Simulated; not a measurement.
# Si2Fe4O8, r2SCAN: a self-consistent calculation at fixed positions

Program: an electronic-structure code (development build), plane waves with its own PAW datasets. The cell is a known structure type with other elements put in, then strained and with its atoms displaced. It was generated, and needn't be a real material.

## Input

Lengths are in Å, energies in eV and positions fractional. Keys for the starting density, mixing and convergence are left out.

```yaml
crystal:
  lattice:
    - [0.020597, 4.587024, 4.506417]
    - [4.180256, 0.202353, 4.324661]
    - [4.104056, 4.329069, 0.278552]
  atoms:
    - { symbol: Si, position: [0.002569, 0.022122, 0.029415] }
    - { symbol: Si, position: [0.222536, 0.245462, 0.260435] }
    - { symbol: Fe, position: [0.577357, 0.655543, 0.685054], spin: 4.0 }
    - { symbol: Fe, position: [0.140513, 0.58399, 0.664002], spin: 4.0 }
    - { symbol: Fe, position: [0.618808, 0.6589, 0.17037], spin: -4.0 }
    - { symbol: Fe, position: [0.601361, 0.115731, 0.669851], spin: 4.0 }
    - { symbol: O, position: [0.391225, 0.374347, 0.402447] }
    - { symbol: O, position: [0.388144, 0.8622, 0.879297] }
    - { symbol: O, position: [0.399393, 0.409141, 0.784917] }
    - { symbol: O, position: [0.865395, 0.447826, 0.817779] }
    - { symbol: O, position: [0.863134, 0.360843, 0.407368] }
    - { symbol: O, position: [0.894708, 0.855155, 0.855071] }
    - { symbol: O, position: [0.405602, 0.874054, 0.347406] }
    - { symbol: O, position: [0.831547, 0.860398, 0.40585] }
kpoints:
  mp_grid: { grid: [4, 4, 4], shift: [0.0, 0.5, 0.5] }
magnetization:
  spin_polarized: true
scf:
  occupations: { method: fermi_dirac, width: 0.0133 }
hamiltonian:
  pseudopotentials: { kind: paw }
  xc: r2scan
basis:
  ecutwfc: 500
```

## Result

- Free energy: -23765.3687 eV per cell, -1697.5263 eV per atom (its zero depends on the PAW datasets)
- Energy extrapolated to zero smearing: -23765.3673 eV per cell
- Valence electrons: 120
- k-points at the start of the run: 32
- Spin: collinear
- Total spin moment of the cell: about 8.1 μB

Electrons near each atom are the smooth valence density's integral over a sphere (radii in Å: Si 1.40, Fe 1.40, O 0.95). The spheres may overlap, only waves up to 11 Å⁻¹ are summed, and the values aren't ionic charges. The spin moments are the program's own, from other spheres that don't overlap.

| Atom | Electrons | Spin moment, μB |
|---|---|---|
| Si 1 | 3.51 | 0.05 |
| Si 2 | 3.68 | -0.09 |
| Fe 3 | 16.61 | -3.14 |
| Fe 4 | 16.52 | 3.16 |
| Fe 5 | 16.37 | 3.06 |
| Fe 6 | 16.06 | 3.31 |
| O 7 | 5.66 | 0.13 |
| O 8 | 5.88 | -0.01 |
| O 9 | 5.90 | 0.06 |
| O 10 | 5.72 | 0.09 |
| O 11 | 5.71 | 0.03 |
| O 12 | 5.68 | 0.23 |
| O 13 | 5.93 | 0.09 |
| O 14 | 5.75 | 0.05 |

Long-wave Fourier components of the smooth valence density, as the integral over the cell of the density times exp(-iG·r), in electrons:

| h k l | d, Å | Re | Im |
|---|---|---|---|
| 1 1 1 | 5.091 | -22.0 | -15.7 |
| 1 0 0 | 5.056 | -25.0 | 14.2 |
| 0 1 0 | 4.794 | -17.3 | 21.7 |
| 0 0 1 | 4.677 | -16.2 | 26.0 |
| 1 0 1 | 4.338 | 5.47 | -1.62 |
| 1 1 0 | 4.257 | -7.31 | -0.83 |
| 0 1 1 | 4.131 | 3.76 | -0.09 |
| 2 1 1 | 3.215 | 0.85 | 1.24 |
| 1 -1 0 | 3.014 | 1.31 | 10.4 |
| 1 2 1 | 3.001 | 0.79 | 3.52 |
| 1 1 2 | 2.969 | 6.83 | 5.01 |
| 1 0 -1 | 2.929 | -0.16 | 3.01 |
| 0 1 -1 | 2.888 | 3.22 | 11.2 |
| 2 0 1 | 2.684 | 12.5 | 12.6 |

This state isn't known to be the ground state.
